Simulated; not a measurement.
# PdAl2Li, PBE: a self-consistent calculation at fixed positions

Program: an electronic-structure code (development build), plane waves with its own PAW datasets. The cell is a known structure type with other elements put in, then strained and with its atoms displaced. It was generated, and needn't be a real material.

## Input

Lengths are in Å, energies in eV and positions fractional. Keys for the starting density, mixing and convergence are left out.

```yaml
crystal:
  lattice:
    - [-0.034417, 2.96515, 2.875162]
    - [2.933333, -0.017842, 2.858588]
    - [2.913158, 2.9284, 0.002333]
  atoms:
    - { symbol: Pd, position: [0.473975, 0.548054, 0.503238] }
    - { symbol: Al, position: [0.246458, 0.260599, 0.24802] }
    - { symbol: Al, position: [0.771182, 0.771836, 0.722568] }
    - { symbol: Li, position: [0.996322, 0.059832, 0.925219] }
kpoints:
  mp_grid: { grid: [5, 5, 5], shift: [0.0, 0.5, 0.5] }
magnetization:
  spin_polarized: false
scf:
  occupations: { method: fermi_dirac }
  lower_state_search: "off"
hamiltonian:
  pseudopotentials: { kind: paw }
  xc: pbe
basis:
  ecutwfc: 420
```

## Result

- Free energy: -8254.3491 eV per cell, -2063.5873 eV per atom (its zero depends on the PAW datasets)
- Energy extrapolated to zero smearing: -8254.3279 eV per cell
- Valence electrons: 27
- k-points at the start of the run: 63
- Spin: not polarised

Electrons near each atom are the smooth valence density's integral over a sphere (radii in Å: Pd 1.40, Al 1.40, Li 1.40). The spheres may overlap, only waves up to 11 Å⁻¹ are summed, and the values aren't ionic charges.

| Atom | Electrons |
|---|---|
| Pd 1 | 17.81 |
| Al 2 | 2.52 |
| Al 3 | 2.52 |
| Li 4 | 3.48 |

Long-wave Fourier components of the smooth valence density, as its integral over the cell times exp(-iG·r), in electrons:

| h k l | d, Å | Re | Im |
|---|---|---|---|
| 1 0 0 | 3.405 | -10.4 | -2.06 |
| 0 1 0 | 3.379 | -10.2 | 3.03 |
| 1 1 1 | 3.353 | -10.5 | 2.26 |
| 0 0 1 | 3.349 | -11.0 | 1.20 |
| 1 0 1 | 2.955 | 12.1 | 2.54 |
| 0 1 1 | 2.940 | 11.8 | -3.47 |
| 1 1 0 | 2.866 | 12.0 | -2.06 |
| 1 -1 0 | 2.104 | 8.19 | 4.09 |
| 1 1 2 | 2.065 | 8.55 | -0.54 |
| 2 1 1 | 2.064 | 8.89 | 0.28 |
| 1 0 -1 | 2.057 | 8.58 | 0.77 |
| 0 1 -1 | 2.051 | 8.03 | -3.17 |
| 1 2 1 | 2.047 | 7.95 | -3.68 |
| 2 0 1 | 1.789 | -4.53 | -1.13 |

This state isn't known to be the ground state.
